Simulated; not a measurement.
# Pd4Sb4Te4, PBE: a self-consistent calculation at fixed positions

Program: an electronic-structure code (development build), plane waves with its own PAW datasets. The cell is a crystal's, with a point defect. It was generated, and needn't be a real material.

## Input

Lengths are in Å, energies in eV and positions fractional. Keys for the starting density, mixing and convergence are left out.

```yaml
crystal:
  lattice:
    - [6.440604, 0.001816, -0.005072]
    - [0.001816, 6.435847, 0.003723]
    - [-0.005072, 0.003723, 6.440377]
  atoms:
    - { symbol: Pd, position: [0.010213, 0.013272, 0.03278] }
    - { symbol: Pd, position: [0.50725, 0.975857, 0.507609] }
    - { symbol: Pd, position: [0.489485, 0.521041, 0.012206] }
    - { symbol: Pd, position: [0.005053, 0.509191, 0.506456] }
    - { symbol: Sb, position: [0.624026, 0.62411, 0.635935] }
    - { symbol: Te, position: [0.875084, 0.356209, 0.135862] }
    - { symbol: Sb, position: [0.14267, 0.846635, 0.381068] }
    - { symbol: Sb, position: [0.348974, 0.107638, 0.85906] }
    - { symbol: Te, position: [0.36695, 0.38744, 0.360547] }
    - { symbol: Sb, position: [0.127715, 0.621915, 0.882447] }
    - { symbol: Te, position: [0.870061, 0.113448, 0.661569] }
    - { symbol: Te, position: [0.636868, 0.850036, 0.162179] }
kpoints:
  mp_grid: { grid: [3, 3, 3], shift: [0.5, 0.5, 0.5] }
magnetization:
  spin_polarized: false
scf:
  occupations: { method: fermi_dirac }
  lower_state_search: "off"
hamiltonian:
  pseudopotentials: { kind: paw }
  xc: pbe
basis:
  ecutwfc: 420
```

## Result

- Free energy: -81751.4957 eV per cell, -6812.6246 eV per atom (its zero depends on the PAW datasets)
- Energy extrapolated to zero smearing: -81751.3892 eV per cell
- Valence electrons: 196
- k-points at the start of the run: 14
- Spin: not polarised

Electrons near each atom are the smooth valence density's integral over a sphere (radii in Å: Pd 1.40, Sb 1.40, Te 1.40). The spheres may overlap, only waves up to 11 Å⁻¹ are summed, and the values aren't ionic charges.

| Atom | Electrons |
|---|---|
| Pd 1 | 17.66 |
| Pd 2 | 17.62 |
| Pd 3 | 17.60 |
| Pd 4 | 17.56 |
| Sb 5 | 13.16 |
| Te 6 | 14.20 |
| Sb 7 | 13.18 |
| Sb 8 | 13.09 |
| Te 9 | 14.19 |
| Sb 10 | 13.15 |
| Te 11 | 14.13 |
| Te 12 | 14.22 |

Long-wave Fourier components of the smooth valence density, as the integral over the cell of the density times exp(-iG·r), in electrons:

| h k l | d, Å | Re | Im |
|---|---|---|---|
| 1 0 0 | 6.441 | 1.30 | -2.67 |
| 0 0 1 | 6.440 | -0.41 | -4.52 |
| 0 1 0 | 6.436 | -1.60 | 7.09 |
| 1 0 -1 | 4.558 | 3.62 | -2.08 |
| 0 1 1 | 4.555 | 2.11 | -1.45 |
| 1 1 0 | 4.554 | 2.20 | -5.38 |
| 1 -1 0 | 4.551 | 0.66 | 10.9 |
| 1 0 1 | 4.551 | 3.98 | -0.26 |
| 0 1 -1 | 4.550 | -2.24 | -8.63 |
| 1 -1 -1 | 3.720 | 24.9 | 4.99 |
| 1 1 -1 | 3.719 | 26.8 | -3.67 |
| 1 1 1 | 3.718 | 29.7 | -7.81 |
| 1 -1 1 | 3.713 | 30.7 | -2.19 |
| 2 0 0 | 3.220 | 40.5 | -0.88 |

This state isn't known to be the ground state.
